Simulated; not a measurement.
# La2V2Ge2O2, BLYP: a self-consistent calculation at fixed positions

Program: an electronic-structure code (development build), plane waves with its own PAW datasets. The cell is a known structure type with other elements put in, at an estimated volume. It was generated, and needn't be a real material.

## Input

Lengths are in Å, energies in eV and positions fractional. Keys for the starting density, mixing and convergence are left out.

```yaml
crystal:
  lattice:
    - [3.97372041, 0.0, 0.0]
    - [0.0, 3.97372041, 0.0]
    - [0.0, 0.0, 8.83624769]
  atoms:
    - { symbol: La, position: [0.25, 0.25, 0.1365] }
    - { symbol: La, position: [0.75, 0.75, 0.8635] }
    - { symbol: V, position: [0.75, 0.25, 0.5] }
    - { symbol: V, position: [0.25, 0.75, 0.5] }
    - { symbol: Ge, position: [0.25, 0.25, 0.6625] }
    - { symbol: Ge, position: [0.75, 0.75, 0.3375] }
    - { symbol: O, position: [0.75, 0.25, 0.0] }
    - { symbol: O, position: [0.25, 0.75, 0.0] }
kpoints:
  mp_grid: { grid: [5, 5, 2], shift: [0.0, 0.0, 0.0] }
magnetization:
  spin_polarized: false
scf:
  occupations: { method: fermi_dirac }
  lower_state_search: "off"
hamiltonian:
  pseudopotentials: { kind: paw }
  xc: blyp
basis:
  ecutwfc: 420
```

## Result

- Free energy: -28132.5120 eV per cell, -3516.5640 eV per atom (its zero depends on the PAW datasets)
- Energy extrapolated to zero smearing: -28132.4529 eV per cell
- Valence electrons: 88
- k-points at the start of the run: 12
- Spin: not polarised

Electrons near each atom are the smooth valence density's integral over a sphere (radii in Å: La 1.40, V 1.40, Ge 1.40, O 0.95). The spheres may overlap, only waves up to 11 Å⁻¹ are summed, and the values aren't ionic charges.

| Atom | Electrons |
|---|---|
| La 1 | 8.40 |
| La 2 | 8.40 |
| V 3 | 12.36 |
| V 4 | 12.36 |
| Ge 5 | 13.36 |
| Ge 6 | 13.36 |
| O 7 | 5.78 |
| O 8 | 5.78 |

Long-wave Fourier components of the smooth valence density, as its integral over the cell times exp(-iG·r), in electrons:

| h k l | d, Å | Re | Im |
|---|---|---|---|
| 0 0 1 | 8.836 | -14.2 | 0.00 |
| 0 0 2 | 4.418 | 19.1 | 0.00 |
| 0 1 1 | 3.624 | 10.2 | 0.00 |
| 0 1 -1 | 3.624 | -10.2 | 0.00 |
| 1 0 1 | 3.624 | 10.2 | 0.00 |
| 1 0 -1 | 3.624 | -10.2 | 0.00 |
| 0 1 2 | 2.954 | -25.1 | 0.00 |
| 0 1 -2 | 2.954 | 25.1 | 0.00 |
| 1 0 2 | 2.954 | -25.1 | 0.00 |
| 1 0 -2 | 2.954 | 25.1 | 0.00 |
| 0 0 3 | 2.945 | 5.22 | 0.00 |
| 1 1 0 | 2.810 | -1.39 | 0.00 |
| 1 -1 0 | 2.810 | 1.39 | 0.00 |
| 1 1 1 | 2.678 | -1.58 | 0.00 |

This state isn't known to be the ground state.
